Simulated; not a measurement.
# Ru2AlNb, PBE: a self-consistent calculation at fixed positions

Program: an electronic-structure code (development build), plane waves with its own PAW datasets. The cell is strained, with displaced atoms. It was generated, and needn't be a real material.

## Input

Lengths are in Å, energies in eV and positions fractional. Keys for the starting density, mixing and convergence are left out.

```yaml
crystal:
  lattice:
    - [0.011906, 3.168382, 3.072209]
    - [3.13299, 0.000135, 3.083979]
    - [3.082011, 3.129173, 0.051114]
  atoms:
    - { symbol: Ru, position: [0.197058, 0.250196, 0.222723] }
    - { symbol: Ru, position: [0.67251, 0.777853, 0.76146] }
    - { symbol: Al, position: [0.969444, 0.974525, 0.108589] }
    - { symbol: Nb, position: [0.460097, 0.486474, 0.477679] }
kpoints:
  mp_grid: { grid: [5, 5, 5], shift: [0.0, 0.5, 0.0] }
magnetization:
  spin_polarized: false
scf:
  occupations: { method: gaussian, width: 0.0262 }
  lower_state_search: "off"
hamiltonian:
  pseudopotentials: { kind: paw }
  xc: pbe
basis:
  ecutwfc: 420
```

## Result

- Free energy: -16848.1499 eV per cell, -4212.0375 eV per atom (its zero depends on the PAW datasets)
- Energy extrapolated to zero smearing: -16848.1499 eV per cell
- Valence electrons: 48
- k-points at the start of the run: 63
- Spin: not polarised

Electrons near each atom are the smooth valence density's integral over a sphere (radii in Å: Ru 1.40, Al 1.40, Nb 1.40). The spheres may overlap, only waves up to 11 Å⁻¹ are summed, and the values aren't ionic charges.

| Atom | Electrons |
|---|---|
| Ru 1 | 15.42 |
| Ru 2 | 15.44 |
| Al 3 | 2.87 |
| Nb 4 | 11.60 |

Long-wave Fourier components of the smooth valence density, as the integral over the cell of the density times exp(-iG·r), in electrons:

| h k l | d, Å | Re | Im |
|---|---|---|---|
| 1 1 1 | 3.605 | -9.03 | -5.16 |
| 0 1 0 | 3.604 | -5.13 | -0.71 |
| 1 0 0 | 3.584 | -8.43 | -2.51 |
| 0 0 1 | 3.525 | -4.48 | -1.59 |
| 1 0 1 | 3.148 | -10.9 | -6.65 |
| 0 1 1 | 3.101 | -12.2 | 1.98 |
| 1 1 0 | 3.052 | -11.6 | -3.77 |
| 1 -1 0 | 2.223 | 16.1 | 7.13 |
| 2 1 1 | 2.206 | 12.7 | 12.4 |
| 1 2 1 | 2.198 | 16.1 | 5.96 |
| 1 1 2 | 2.195 | 15.2 | 7.82 |
| 0 1 -1 | 2.177 | 17.2 | -2.08 |
| 1 0 -1 | 2.153 | 16.0 | 4.87 |
| 2 0 1 | 1.900 | -2.60 | -1.74 |

This state isn't known to be the ground state.
